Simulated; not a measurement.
# S8CaHo4H2, a composed functional: a self-consistent calculation at fixed positions

Program: an electronic-structure code (development build), plane waves with its own PAW datasets. The system is an isolated atom, molecule or cluster in a periodic box.

## Input

Lengths are in Å, energies in eV and positions fractional. Keys for the starting density, mixing and convergence are left out.

```yaml
crystal:
  lattice:
    - [17.064232, 0.0, 0.0]
    - [0.0, 17.064232, 0.0]
    - [0.0, 0.0, 17.064232]
  atoms:
    - { symbol: S, position: [0.350829851, 0.479377205, 0.371352721] }
    - { symbol: S, position: [0.350829851, 0.479377205, 0.628647279] }
    - { symbol: Ca, position: [0.5, 0.5, 0.5] }
    - { symbol: S, position: [0.584807561, 0.584807561, 0.371352721] }
    - { symbol: S, position: [0.479377205, 0.350829851, 0.371352721] }
    - { symbol: S, position: [0.415103528, 0.415103528, 0.371352721] }
    - { symbol: Ho, position: [0.649081238, 0.415103528, 0.371352721] }
    - { symbol: H, position: [0.649081238, 0.415103528, 0.5] }
    - { symbol: S, position: [0.584807561, 0.584807561, 0.628647279] }
    - { symbol: S, position: [0.479377205, 0.350829851, 0.628647279] }
    - { symbol: S, position: [0.415103528, 0.415103528, 0.628647279] }
    - { symbol: Ho, position: [0.649081238, 0.415103528, 0.628647279] }
    - { symbol: Ho, position: [0.415103528, 0.649081238, 0.371352721] }
    - { symbol: H, position: [0.415103528, 0.649081238, 0.5] }
    - { symbol: Ho, position: [0.415103528, 0.649081238, 0.628647279] }
kpoints:
  mp_grid: { grid: [1, 1, 1], shift: [0.0, 0.0, 0.0] }
magnetization:
  spin_polarized: false
scf:
  occupations: { method: methfessel_paxton, width: 0.0424 }
  lower_state_search: "off"
hamiltonian:
  pseudopotentials: { kind: paw }
  xc: { exchange: { rpbe: 0.68, b88: 0.32 }, correlation: pbe }
basis:
  ecutwfc: 420
```

## Result

- Free energy: -54414.5880 eV per cell, -3627.6392 eV per atom (its zero depends on the PAW datasets)
- Energy extrapolated to zero smearing: -54414.5628 eV per cell
- Valence electrons: 144
- k-points at the start of the run: 1
- Spin: not polarised

Electrons near each atom are the smooth valence density's integral over a sphere (radii in Å: S 1.32, Ca 1.40, Ho 1.40, H 0.66). The spheres may overlap, only waves up to 11 Å⁻¹ are summed, and the values aren't ionic charges.

| Atom | Electrons |
|---|---|
| S 1 | 6.30 |
| S 2 | 6.30 |
| Ca 3 | 8.36 |
| S 4 | 5.13 |
| S 5 | 6.30 |
| S 6 | 7.55 |
| Ho 7 | 18.90 |
| H 8 | 0.67 |
| S 9 | 5.13 |
| S 10 | 6.30 |
| S 11 | 7.55 |
| Ho 12 | 18.90 |
| Ho 13 | 18.90 |
| H 14 | 0.67 |
| Ho 15 | 18.90 |

Long-wave Fourier components of the smooth valence density, as its integral over the cell times exp(-iG·r), in electrons:

| h k l | d, Å | Re | Im |
|---|---|---|---|
| 0 0 1 | 17.064 | -101 | 0.00 |
| 0 1 0 | 17.064 | -110 | 1.73 |
| 1 0 0 | 17.064 | -110 | 1.73 |
| 0 1 1 | 12.066 | 77.8 | -1.38 |
| 0 1 -1 | 12.066 | 77.8 | -1.38 |
| 1 0 1 | 12.066 | 77.8 | -1.38 |
| 1 0 -1 | 12.066 | 77.8 | -1.38 |
| 1 1 0 | 12.066 | 107 | -12.5 |
| 1 -1 0 | 12.066 | 57.5 | 0.00 |
| 1 1 1 | 9.852 | -76.2 | 8.98 |
| 1 1 -1 | 9.852 | -76.2 | 8.98 |
| 1 -1 1 | 9.852 | -41.6 | 0.00 |
| 1 -1 -1 | 9.852 | -41.6 | 0.00 |
| 0 0 2 | 8.532 | 5.68 | 0.00 |

This state isn't known to be the ground state.
